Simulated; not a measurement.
# RuLa, PBE: a self-consistent calculation at fixed positions

Program: an electronic-structure code (development build), plane waves with its own PAW datasets. The cell is a known structure type with other elements put in, then strained and with its atoms displaced. It was generated, and needn't be a real material.

## Input

Lengths are in Å, energies in eV and positions fractional. Keys for the starting density, mixing and convergence are left out.

```yaml
crystal:
  lattice:
    - [3.482637, 0.013736, 0.003656]
    - [0.013736, 3.498517, -0.019672]
    - [0.003656, -0.019672, 3.477381]
  atoms:
    - { symbol: Ru, position: [0.028863, 0.997371, 0.020271] }
    - { symbol: La, position: [0.507467, 0.512174, 0.504031] }
kpoints:
  mp_grid: { grid: [5, 5, 5], shift: [0.5, 0.5, 0.5] }
magnetization:
  spin_polarized: false
scf:
  occupations: { method: fermi_dirac }
  lower_state_search: "off"
hamiltonian:
  pseudopotentials: { kind: paw }
  xc: pbe
basis:
  ecutwfc: 420
```

## Result

- Free energy: -12128.8411 eV per cell, -6064.4206 eV per atom (its zero depends on the PAW datasets)
- Energy extrapolated to zero smearing: -12128.8300 eV per cell
- Valence electrons: 27
- k-points at the start of the run: 63
- Spin: not polarised

Electrons near each atom are the smooth valence density's integral over a sphere (radii in Å: Ru 1.40, La 1.40). The spheres may overlap, only waves up to 11 Å⁻¹ are summed, and the values aren't ionic charges.

| Atom | Electrons |
|---|---|
| Ru 1 | 15.13 |
| La 2 | 8.47 |

Long-wave Fourier components of the smooth valence density, as its integral over the cell times exp(-iG·r), in electrons:

| h k l | d, Å | Re | Im |
|---|---|---|---|
| 0 1 0 | 3.498 | 5.91 | 0.58 |
| 1 0 0 | 3.483 | 5.71 | -1.75 |
| 0 0 1 | 3.477 | 5.80 | -1.27 |
| 0 1 -1 | 2.480 | 10.5 | 1.00 |
| 1 1 0 | 2.478 | 10.5 | -1.63 |
| 1 0 1 | 2.463 | 10.1 | -2.58 |
| 1 -1 0 | 2.458 | 10.3 | -1.47 |
| 1 0 -1 | 2.458 | 10.5 | -0.48 |
| 0 1 1 | 2.452 | 10.4 | -1.13 |
| 1 1 -1 | 2.024 | 4.37 | -0.07 |
| 1 -1 1 | 2.016 | 4.04 | -1.87 |
| 1 1 1 | 2.012 | 4.11 | -1.46 |
| 1 -1 -1 | 1.998 | 4.30 | -0.48 |
| 0 2 0 | 1.749 | 5.10 | 0.04 |

This state isn't known to be the ground state.
